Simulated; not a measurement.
# Sr2Cd2Si2Se8, r2SCAN: a self-consistent calculation at fixed positions

Program: an electronic-structure code (development build), plane waves with its own PAW datasets. The cell is a slab in vacuum. It was generated, and needn't be a real material.

## Input

Lengths are in Å, energies in eV and positions fractional. Keys for the starting density, mixing and convergence are left out.

```yaml
crystal:
  lattice:
    - [6.34824, 0.0, 0.0]
    - [-2.830745, 5.544262, 0.0]
    - [0.0, 0.0, 25.98247433]
  atoms:
    - { symbol: Sr, position: [0.000562, 0.037643, 0.56864815] }
    - { symbol: Sr, position: [0.99254, 0.003173, 0.36267995] }
    - { symbol: Cd, position: [0.608726, 0.324904, 0.67147871] }
    - { symbol: Cd, position: [0.262774, 0.628127, 0.4646251] }
    - { symbol: Si, position: [0.259998, 0.752694, 0.67158268] }
    - { symbol: Si, position: [0.701381, 0.288084, 0.46685172] }
    - { symbol: Se, position: [0.911264, 0.47827, 0.39487225] }
    - { symbol: Se, position: [0.466226, 0.918334, 0.32714359] }
    - { symbol: Se, position: [0.90436, 0.501833, 0.53285567] }
    - { symbol: Se, position: [0.463922, 0.950971, 0.60402615] }
    - { symbol: Se, position: [0.905329, 0.76259, 0.67285641] }
    - { symbol: Se, position: [0.704591, 0.932639, 0.46783903] }
    - { symbol: Se, position: [0.18605, 0.375818, 0.67200886] }
    - { symbol: Se, position: [0.323772, 0.213839, 0.46667959] }
kpoints:
  mp_grid: { grid: [3, 3, 1], shift: [0.0, 0.5, 0.0] }
magnetization:
  spin_polarized: false
scf:
  occupations: { method: fermi_dirac }
  lower_state_search: "off"
hamiltonian:
  pseudopotentials: { kind: paw }
  xc: r2scan
efield:
  axis: 3
  dipole_correction: true
basis:
  ecutwfc: 500
```

## Result

- Free energy: -68760.7275 eV per cell, -4911.4805 eV per atom (its zero depends on the PAW datasets)
- Energy extrapolated to zero smearing: -68760.5786 eV per cell
- Valence electrons: 196
- k-points at the start of the run: 5
- Spin: not polarised

Electrons near each atom are the smooth valence density's integral over a sphere (radii in Å: Sr 1.40, Cd 1.40, Si 1.40, Se 1.40). The spheres may overlap, only waves up to 11 Å⁻¹ are summed, and the values aren't ionic charges.

| Atom | Electrons |
|---|---|
| Sr 1 | 7.98 |
| Sr 2 | 7.92 |
| Cd 3 | 18.61 |
| Cd 4 | 18.68 |
| Si 5 | 3.66 |
| Si 6 | 3.90 |
| Se 7 | 15.13 |
| Se 8 | 14.78 |
| Se 9 | 15.23 |
| Se 10 | 15.16 |
| Se 11 | 15.15 |
| Se 12 | 15.25 |
| Se 13 | 15.15 |
| Se 14 | 15.20 |

Long-wave Fourier components of the smooth valence density, as its integral over the cell times exp(-iG·r), in electrons:

| h k l | d, Å | Re | Im |
|---|---|---|---|
| 0 0 1 | 25.983 | -144 | 23.1 |
| 0 0 2 | 12.991 | 37.3 | -14.0 |
| 0 0 3 | 8.661 | 29.6 | -22.0 |
| 0 0 4 | 6.496 | -15.4 | 49.0 |
| 1 0 0 | 5.654 | 1.91 | -1.06 |
| 0 1 0 | 5.544 | -1.06 | 1.03 |
| 1 0 1 | 5.525 | -7.94 | 4.51 |
| 1 0 -1 | 5.525 | -0.88 | -0.51 |
| 0 1 1 | 5.422 | 12.8 | -16.2 |
| 0 1 -1 | 5.422 | -9.48 | 13.4 |
| 1 -1 0 | 5.360 | -30.6 | -4.37 |
| 1 -1 1 | 5.250 | 41.8 | 12.2 |
| 1 -1 -1 | 5.250 | 7.62 | -15.3 |
| 0 0 5 | 5.197 | -35.4 | -42.3 |

This state isn't known to be the ground state.
